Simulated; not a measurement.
# HfBe2, PBE: a self-consistent calculation at fixed positions

Program: an electronic-structure code (development build), plane waves with its own PAW datasets. The cell is a known structure type with other elements put in, then strained and with its atoms displaced. It was generated, and needn't be a real material.

## Input

Lengths are in Å, energies in eV and positions fractional. Keys for the starting density, mixing and convergence are left out.

```yaml
crystal:
  lattice:
    - [3.361918, 0.013362, 0.062437]
    - [-1.669387, 2.677418, 0.002625]
    - [0.069197, 0.043311, 3.584973]
  atoms:
    - { symbol: Hf, position: [0.022301, 0.020377, 0.054509] }
    - { symbol: Be, position: [0.214307, 0.628552, 0.503445] }
    - { symbol: Be, position: [0.705458, 0.358968, 0.445433] }
kpoints:
  mp_grid: { grid: [6, 7, 5], shift: [0.5, 0.0, 0.0] }
magnetization:
  spin_polarized: false
scf:
  occupations: { method: fermi_dirac, width: 0.0218 }
  lower_state_search: "off"
hamiltonian:
  pseudopotentials: { kind: paw }
  xc: pbe
basis:
  ecutwfc: 420
```

## Result

- Free energy: -15903.9251 eV per cell, -5301.3084 eV per atom (its zero depends on the PAW datasets)
- Energy extrapolated to zero smearing: -15903.9236 eV per cell
- Valence electrons: 30
- k-points at the start of the run: 105
- Spin: not polarised

Electrons near each atom are the smooth valence density's integral over a sphere (radii in Å: Hf 1.40, Be 1.31). The spheres may overlap, only waves up to 11 Å⁻¹ are summed, and the values aren't ionic charges.

| Atom | Electrons |
|---|---|
| Hf 1 | 24.41 |
| Be 2 | 3.00 |
| Be 3 | 3.08 |

Long-wave Fourier components of the smooth valence density, as its integral over the cell times exp(-iG·r), in electrons:

| h k l | d, Å | Re | Im |
|---|---|---|---|
| 0 0 1 | 3.582 | 16.3 | -6.91 |
| 1 0 0 | 2.858 | 16.8 | -2.35 |
| 1 -1 0 | 2.838 | 15.8 | -0.42 |
| 0 1 0 | 2.683 | 15.2 | -2.09 |
| 1 0 1 | 2.285 | 12.4 | -6.46 |
| 1 -1 1 | 2.245 | 13.1 | -4.58 |
| 1 -1 -1 | 2.204 | 13.1 | 4.34 |
| 1 0 -1 | 2.186 | 13.0 | 2.70 |
| 0 1 1 | 2.173 | 12.0 | -5.90 |
| 0 1 -1 | 2.123 | 12.9 | 2.64 |
| 0 0 2 | 1.791 | 8.13 | -6.61 |
| 2 -1 0 | 1.680 | 9.32 | -1.54 |
| 1 1 0 | 1.584 | 8.21 | -2.36 |
| 1 -2 0 | 1.574 | 8.42 | 0.98 |

This state isn't known to be the ground state.
